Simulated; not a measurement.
# Ba3In2Pt6, r2SCAN: a self-consistent calculation at fixed positions

Program: an electronic-structure code (development build), plane waves with its own PAW datasets. The cell is a known structure type with other elements put in, at an estimated volume. It was generated, and needn't be a real material.

## Input

Lengths are in Å, energies in eV and positions fractional. Keys for the starting density, mixing and convergence are left out.

```yaml
crystal:
  lattice:
    - [0.0, 4.515858, 0.0]
    - [4.515858, 0.0, 0.0]
    - [2.257929, 2.257929, -11.680911]
  atoms:
    - { symbol: Ba, position: [0.5, 0.5, 0.0] }
    - { symbol: In, position: [0.10234, 0.10234, 0.79532] }
    - { symbol: In, position: [0.89766, 0.89766, 0.20468] }
    - { symbol: Pt, position: [0.1976, 0.1976, 0.6048] }
    - { symbol: Pt, position: [0.8024, 0.8024, 0.3952] }
    - { symbol: Ba, position: [0.68335, 0.68335, 0.6333] }
    - { symbol: Ba, position: [0.31665, 0.31665, 0.3667] }
    - { symbol: Pt, position: [0.0833, 0.5833, 0.8334] }
    - { symbol: Pt, position: [0.5833, 0.0833, 0.8334] }
    - { symbol: Pt, position: [0.9167, 0.4167, 0.1666] }
    - { symbol: Pt, position: [0.4167, 0.9167, 0.1666] }
kpoints:
  mp_grid: { grid: [4, 4, 2], shift: [0.0, 0.0, 0.0] }
magnetization:
  spin_polarized: false
scf:
  occupations: { method: gaussian, width: 0.0364 }
  lower_state_search: "off"
hamiltonian:
  pseudopotentials: { kind: paw }
  xc: r2scan
basis:
  ecutwfc: 500
```

## Result

- Free energy: -104333.3483 eV per cell, -9484.8498 eV per atom (its zero depends on the PAW datasets)
- Energy extrapolated to zero smearing: -104333.3460 eV per cell
- Valence electrons: 164
- k-points at the start of the run: 14
- Spin: not polarised

Electrons near each atom are the smooth valence density's integral over a sphere (radii in Å: Ba 1.40, In 1.40, Pt 1.40). The spheres may overlap, only waves up to 11 Å⁻¹ are summed, and the values aren't ionic charges.

| Atom | Electrons |
|---|---|
| Ba 1 | 7.59 |
| In 2 | 12.97 |
| In 3 | 12.97 |
| Pt 4 | 17.34 |
| Pt 5 | 17.34 |
| Ba 6 | 7.50 |
| Ba 7 | 7.50 |
| Pt 8 | 17.43 |
| Pt 9 | 17.43 |
| Pt 10 | 17.43 |
| Pt 11 | 17.43 |

Long-wave Fourier components of the smooth valence density, as its integral over the cell times exp(-iG·r), in electrons:

| h k l | d, Å | Re | Im |
|---|---|---|---|
| 0 0 1 | 11.681 | 11.2 | 0.00 |
| 0 0 2 | 5.840 | -36.2 | 0.00 |
| 0 1 0 | 4.434 | 14.3 | 0.00 |
| 0 1 1 | 4.434 | 14.3 | 0.00 |
| 1 0 0 | 4.434 | 14.3 | 0.00 |
| 1 0 1 | 4.434 | 14.3 | 0.00 |
| 0 1 2 | 3.906 | -24.2 | 0.00 |
| 0 1 -1 | 3.906 | -24.2 | 0.00 |
| 1 0 2 | 3.906 | -24.2 | 0.00 |
| 1 0 -1 | 3.906 | -24.2 | 0.00 |
| 0 0 3 | 3.894 | -43.1 | 0.00 |
| 0 1 3 | 3.247 | -3.27 | 0.00 |
| 0 1 -2 | 3.247 | -3.27 | 0.00 |
| 1 0 3 | 3.247 | -3.27 | 0.00 |

This state isn't known to be the ground state.
